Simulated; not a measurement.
# O6Rb2Mo, BLYP: a self-consistent calculation at fixed positions

Program: an electronic-structure code (development build), plane waves with its own PAW datasets. The cell is a known structure type with other elements put in, at an estimated volume. It was generated, and needn't be a real material.

## Input

Lengths are in Å, energies in eV and positions fractional. Keys for the starting density, mixing and convergence are left out.

```yaml
crystal:
  lattice:
    - [0.0, 4.37766718, 0.0]
    - [4.37766718, 0.0, 0.0]
    - [2.18883308, 2.18883308, -8.55941491]
  atoms:
    - { symbol: O, position: [0.31, 0.31, 0.88] }
    - { symbol: O, position: [0.69, 0.19, 0.12] }
    - { symbol: O, position: [0.81, 0.81, 0.88] }
    - { symbol: O, position: [0.19, 0.69, 0.12] }
    - { symbol: O, position: [0.75, 0.25, 0.5] }
    - { symbol: O, position: [0.25, 0.75, 0.5] }
    - { symbol: Rb, position: [0.174, 0.174, 0.652] }
    - { symbol: Rb, position: [0.826, 0.826, 0.348] }
    - { symbol: Mo, position: [0.5, 0.5, 0.0] }
kpoints:
  mp_grid: { grid: [4, 4, 2], shift: [0.5, 0.5, 0.0] }
magnetization:
  spin_polarized: false
scf:
  occupations: { method: fermi_dirac }
  lower_state_search: "off"
hamiltonian:
  pseudopotentials: { kind: paw }
  xc: blyp
basis:
  ecutwfc: 420
```

## Result

- Free energy: -14936.2838 eV per cell, -1659.5871 eV per atom (its zero depends on the PAW datasets)
- Energy extrapolated to zero smearing: -14936.0004 eV per cell
- Valence electrons: 68
- k-points at the start of the run: 12
- Spin: not polarised

Electrons near each atom are the smooth valence density's integral over a sphere (radii in Å: O 0.95, Rb 1.40, Mo 1.40). The spheres may overlap, only waves up to 11 Å⁻¹ are summed, and the values aren't ionic charges.

| Atom | Electrons |
|---|---|
| O 1 | 5.55 |
| O 2 | 5.55 |
| O 3 | 5.55 |
| O 4 | 5.55 |
| O 5 | 5.30 |
| O 6 | 5.30 |
| Rb 7 | 7.58 |
| Rb 8 | 7.58 |
| Mo 9 | 13.49 |

Long-wave Fourier components of the smooth valence density, as its integral over the cell times exp(-iG·r), in electrons:

| h k l | d, Å | Re | Im |
|---|---|---|---|
| 0 0 1 | 8.559 | 8.76 | 0.00 |
| 0 0 2 | 4.280 | 17.6 | 0.00 |
| 0 1 0 | 4.241 | -4.30 | 0.00 |
| 1 0 0 | 4.241 | -4.30 | 0.00 |
| 0 1 1 | 4.241 | -4.30 | 0.00 |
| 1 0 1 | 4.241 | -4.30 | 0.00 |
| 0 1 -1 | 3.473 | -18.3 | 0.00 |
| 1 0 -1 | 3.473 | -18.3 | 0.00 |
| 0 1 2 | 3.473 | -18.3 | 0.00 |
| 1 0 2 | 3.473 | -18.3 | 0.00 |
| 1 -1 0 | 3.095 | 7.49 | 0.00 |
| 1 1 1 | 3.095 | 7.49 | 0.00 |
| 1 1 0 | 2.911 | 11.2 | 12.0 |
| 1 1 2 | 2.911 | 11.2 | -12.0 |

This state isn't known to be the ground state.
